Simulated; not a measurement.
# Cr2Te2, a composed functional: a self-consistent calculation at fixed positions

Program: an electronic-structure code (development build), plane waves with its own PAW datasets. The cell is a known structure type with other elements put in, at an estimated volume. It was generated, and needn't be a real material.

## Input

Lengths are in Å, energies in eV and positions fractional. Keys for the starting density, mixing and convergence are left out.

```yaml
crystal:
  lattice:
    - [1.94178719, 3.36327092, 0.0]
    - [-1.94178719, 3.36327092, 0.0]
    - [0.0, 0.0, 6.30688733]
  atoms:
    - { symbol: Cr, position: [0.33333, 0.33334, 0.0], spin: 3.0 }
    - { symbol: Cr, position: [0.66666, 0.66667, 0.5], spin: 3.0 }
    - { symbol: Te, position: [0.33333, 0.33334, 0.3773] }
    - { symbol: Te, position: [0.66666, 0.66667, 0.8773] }
kpoints:
  mp_grid: { grid: [3, 3, 2], shift: [0, 0, 0] }
magnetization:
  spin_polarized: true
scf:
  occupations: { method: fermi_dirac }
hamiltonian:
  pseudopotentials: { kind: paw }
  xc:
    exchange: pbe
    correlation: pbe
    exx: { coeff: 0.121, omega: 0.27 }
basis:
  ecutwfc: 420
```

## Result

The hybrid ran on the mesh above. Its free energy and density were then corrected to a 5×5×3 mesh, by adding the change that a PBE run showed between the two meshes.

- Free energy: -20714.9887 eV per cell, -5178.7472 eV per atom (its zero depends on the PAW datasets)
- Valence electrons: 60
- k-points at the start of the run: 6
- Spin: collinear
- Total spin moment of the cell: about 7.8 μB

Electrons near each atom are the smooth valence density's integral over a sphere (radii in Å: Cr 1.40, Te 1.40). The spheres may overlap, only waves up to 11 Å⁻¹ are summed, and the values aren't ionic charges. The spin moments are the program's own, from other spheres that don't overlap.

| Atom | Electrons | Spin moment, μB |
|---|---|---|
| Cr 1 | 13.92 | 3.15 |
| Cr 2 | 13.92 | 3.15 |
| Te 3 | 14.70 | -0.06 |
| Te 4 | 14.70 | -0.06 |

Long-wave Fourier components of the smooth valence density, as its integral over the cell times exp(-iG·r), in electrons:

| h k l | d, Å | Re | Im |
|---|---|---|---|
| 1 0 0 | 3.363 | -20.4 | 0.00 |
| 0 1 0 | 3.363 | -20.4 | 0.00 |
| 1 1 0 | 3.363 | -20.4 | 0.00 |
| 0 0 2 | 3.153 | 20.0 | 19.6 |
| 1 0 1 | 2.968 | -11.3 | -4.62 |
| 1 0 -1 | 2.968 | 11.3 | -4.62 |
| 0 1 1 | 2.968 | -11.3 | -4.62 |
| 0 1 -1 | 2.968 | 11.3 | -4.62 |
| 1 1 1 | 2.968 | 11.3 | 4.62 |
| 1 1 -1 | 2.968 | -11.3 | 4.62 |
| 1 0 2 | 2.300 | -7.90 | -7.17 |
| 1 0 -2 | 2.300 | -7.90 | 7.17 |
| 0 1 2 | 2.300 | -7.90 | -7.17 |
| 0 1 -2 | 2.300 | -7.90 | 7.17 |

This state isn't known to be the ground state.
